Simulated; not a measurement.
# Ag4Er2In2, LDA: a self-consistent calculation at fixed positions

Program: an electronic-structure code (development build), plane waves with its own PAW datasets. The cell is strained, with displaced atoms. It was generated, and needn't be a real material.

## Input

Lengths are in Å, energies in eV and positions fractional. Keys for the starting density, mixing and convergence are left out.

```yaml
crystal:
  lattice:
    - [-3.493574, 6.997925, 3.487516]
    - [3.49117, -0.000848, 3.486807]
    - [3.49275, 3.499765, -0.002428]
  atoms:
    - { symbol: Ag, position: [0.109622, 0.4331, 0.203369] }
    - { symbol: Ag, position: [0.614726, 0.890613, 0.228025] }
    - { symbol: Ag, position: [0.368998, 0.14536, 0.687801] }
    - { symbol: Ag, position: [0.839238, 0.643243, 0.830474] }
    - { symbol: Er, position: [0.982211, 0.031126, 0.01658] }
    - { symbol: Er, position: [0.491344, 0.531471, 0.00758] }
    - { symbol: In, position: [0.251296, 0.748853, 0.524801] }
    - { symbol: In, position: [0.763959, 0.305019, 0.430969] }
kpoints:
  mp_grid: { grid: [3, 4, 5], shift: [0.5, 0.0, 0.5] }
magnetization:
  spin_polarized: false
scf:
  occupations: { method: fermi_dirac, width: 0.1097 }
  lower_state_search: "off"
hamiltonian:
  pseudopotentials: { kind: paw }
  xc: lda
basis:
  ecutwfc: 420
```

## Result

- Free energy: -64472.5547 eV per cell, -8059.0693 eV per atom (its zero depends on the PAW datasets)
- Energy extrapolated to zero smearing: -64471.8749 eV per cell
- Valence electrons: 146
- k-points at the start of the run: 31
- Spin: not polarised

Electrons near each atom are the smooth valence density's integral over a sphere (radii in Å: Ag 1.40, Er 1.40, In 1.40). The spheres may overlap, only waves up to 11 Å⁻¹ are summed, and the values aren't ionic charges.

| Atom | Electrons |
|---|---|
| Ag 1 | 18.15 |
| Ag 2 | 18.13 |
| Ag 3 | 18.13 |
| Ag 4 | 18.25 |
| Er 5 | 20.05 |
| Er 6 | 20.08 |
| In 7 | 11.51 |
| In 8 | 11.63 |

Long-wave Fourier components of the smooth valence density, as its integral over the cell times exp(-iG·r), in electrons:

| h k l | d, Å | Re | Im |
|---|---|---|---|
| 1 0 0 | 8.068 | -1.43 | 3.59 |
| 1 0 1 | 4.220 | 14.3 | 7.17 |
| 0 1 1 | 4.212 | -8.74 | 11.1 |
| 0 1 0 | 4.208 | -5.62 | 3.93 |
| 0 0 1 | 4.036 | 24.1 | -7.33 |
| 2 0 0 | 4.034 | 12.1 | 6.29 |
| 1 -1 0 | 4.034 | 12.6 | 6.46 |
| 1 1 1 | 4.032 | 11.5 | -3.23 |
| 2 0 1 | 3.500 | -3.77 | -12.1 |
| 1 -1 -1 | 3.493 | -3.86 | 0.79 |
| 1 1 0 | 3.488 | -7.21 | -3.32 |
| 2 -1 0 | 3.208 | -1.27 | 7.76 |
| 1 0 -1 | 3.205 | 3.22 | 12.7 |
| 2 1 1 | 3.205 | -3.10 | -4.61 |

This state isn't known to be the ground state.
